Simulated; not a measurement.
# PBa2O6Y, PBE: a self-consistent calculation at fixed positions

Program: an electronic-structure code (development build), plane waves with its own PAW datasets. The cell is a known structure type with other elements put in, then strained and with its atoms displaced. It was generated, and needn't be a real material.

## Input

Lengths are in Å, energies in eV and positions fractional. Keys for the starting density, mixing and convergence are left out.

```yaml
crystal:
  lattice:
    - [-0.085699, 4.325487, 4.261166]
    - [4.157092, 0.039478, 4.135989]
    - [4.250477, 4.293695, -0.053906]
  atoms:
    - { symbol: P, position: [0.024823, 0.981826, 0.982704] }
    - { symbol: Ba, position: [0.252501, 0.171564, 0.253638] }
    - { symbol: Ba, position: [0.755067, 0.761907, 0.757807] }
    - { symbol: O, position: [0.766573, 0.267455, 0.239063] }
    - { symbol: O, position: [0.221057, 0.815963, 0.192778] }
    - { symbol: O, position: [0.176839, 0.808373, 0.772942] }
    - { symbol: O, position: [0.792125, 0.247027, 0.797545] }
    - { symbol: O, position: [0.194172, 0.29062, 0.79312] }
    - { symbol: O, position: [0.785256, 0.804462, 0.212697] }
    - { symbol: "Y", position: [0.470538, 0.526588, 0.496606] }
kpoints:
  mp_grid: { grid: [4, 4, 4], shift: [0.5, 0.0, 0.5] }
magnetization:
  spin_polarized: false
scf:
  occupations: { method: fermi_dirac }
  lower_state_search: "off"
hamiltonian:
  pseudopotentials: { kind: paw }
  xc: pbe
basis:
  ecutwfc: 420
```

## Result

- Free energy: -19917.6176 eV per cell, -1991.7618 eV per atom (its zero depends on the PAW datasets)
- Energy extrapolated to zero smearing: -19917.6176 eV per cell
- Valence electrons: 72
- k-points at the start of the run: 32
- Spin: not polarised

Electrons near each atom are the smooth valence density's integral over a sphere (radii in Å: P 1.39, Ba 1.40, O 0.95, Y 1.40). The spheres may overlap, only waves up to 11 Å⁻¹ are summed, and the values aren't ionic charges.

| Atom | Electrons |
|---|---|
| P 1 | 6.54 |
| Ba 2 | 7.45 |
| Ba 3 | 7.37 |
| O 4 | 5.58 |
| O 5 | 5.75 |
| O 6 | 5.81 |
| O 7 | 5.64 |
| O 8 | 5.63 |
| O 9 | 5.68 |
| Y 10 | 8.94 |

Long-wave Fourier components of the smooth valence density, as its integral over the cell times exp(-iG·r), in electrons:

| h k l | d, Å | Re | Im |
|---|---|---|---|
| 1 0 0 | 5.005 | 4.02 | -1.08 |
| 0 0 1 | 4.956 | 2.87 | 0.08 |
| 1 1 1 | 4.871 | -4.68 | -1.63 |
| 0 1 0 | 4.811 | 2.86 | 1.16 |
| 1 0 1 | 4.289 | 10.4 | 4.13 |
| 0 1 1 | 4.244 | 9.38 | -4.43 |
| 1 1 0 | 4.222 | 10.2 | -2.73 |
| 1 0 -1 | 3.058 | 6.66 | -2.59 |
| 2 1 1 | 3.035 | 6.01 | 6.19 |
| 1 1 2 | 3.020 | 5.83 | 1.49 |
| 1 -1 0 | 3.013 | 5.26 | -1.67 |
| 0 1 -1 | 2.984 | 5.91 | 3.01 |
| 1 2 1 | 2.932 | 3.69 | 5.72 |
| 2 0 1 | 2.601 | -3.05 | -0.26 |

This state isn't known to be the ground state.
